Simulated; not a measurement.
# W4Zr2, PBE: a self-consistent calculation at fixed positions

Program: an electronic-structure code (development build), plane waves with its own PAW datasets. The cell matches entry 1539740 of the Crystallography Open Database, at 1.035 times its volume per atom.

## Input

Lengths are in Å, energies in eV and positions fractional. Keys for the starting density, mixing and convergence are left out.

```yaml
crystal:
  lattice:
    - [0.0, 3.851731, 3.851731]
    - [3.851731, 0.0, 3.851731]
    - [3.851731, 3.851731, 0.0]
  atoms:
    - { symbol: W, position: [0.625, 0.625, 0.625] }
    - { symbol: W, position: [0.125, 0.625, 0.625] }
    - { symbol: W, position: [0.625, 0.625, 0.125] }
    - { symbol: W, position: [0.625, 0.125, 0.625] }
    - { symbol: Zr, position: [0.0, 0.0, 0.0] }
    - { symbol: Zr, position: [0.25, 0.25, 0.25] }
kpoints:
  mp_grid: { grid: [4, 4, 4], shift: [0.0, 0.0, 0.0] }
magnetization:
  spin_polarized: false
scf:
  occupations: { method: fermi_dirac }
  lower_state_search: "off"
hamiltonian:
  pseudopotentials: { kind: paw }
  xc: pbe
basis:
  ecutwfc: 420
```

## Result

- Free energy: -49907.9293 eV per cell, -8317.9882 eV per atom (its zero depends on the PAW datasets)
- Energy extrapolated to zero smearing: -49907.9011 eV per cell
- Valence electrons: 80
- k-points at the start of the run: 8
- Spin: not polarised

Electrons near each atom are the smooth valence density's integral over a sphere (radii in Å: W 1.40, Zr 1.40). The spheres may overlap, only waves up to 11 Å⁻¹ are summed, and the values aren't ionic charges.

| Atom | Electrons |
|---|---|
| W 1 | 12.57 |
| W 2 | 12.57 |
| W 3 | 12.57 |
| W 4 | 12.57 |
| Zr 5 | 9.94 |
| Zr 6 | 9.94 |

Long-wave Fourier components of the smooth valence density, as its integral over the cell times exp(-iG·r), in electrons:

| h k l | d, Å | Re | Im |
|---|---|---|---|
| 0 1 0 | 4.448 | -6.08 | 6.08 |
| 1 0 0 | 4.448 | -6.08 | 6.08 |
| 0 0 1 | 4.448 | -6.08 | 6.08 |
| 1 1 1 | 4.448 | -6.08 | -6.08 |
| 0 1 -1 | 2.724 | 10.4 | 0.00 |
| 1 0 -1 | 2.724 | 10.4 | 0.00 |
| 1 2 1 | 2.724 | 10.4 | 0.00 |
| 1 -1 0 | 2.724 | 10.4 | 0.00 |
| 2 1 1 | 2.724 | 10.4 | 0.00 |
| 1 1 2 | 2.724 | 10.4 | 0.00 |
| 0 2 1 | 2.323 | 11.3 | 11.3 |
| 1 2 0 | 2.323 | 11.3 | 11.3 |
| 2 0 1 | 2.323 | 11.3 | 11.3 |
| 2 1 0 | 2.323 | 11.3 | 11.3 |

This state isn't known to be the ground state.
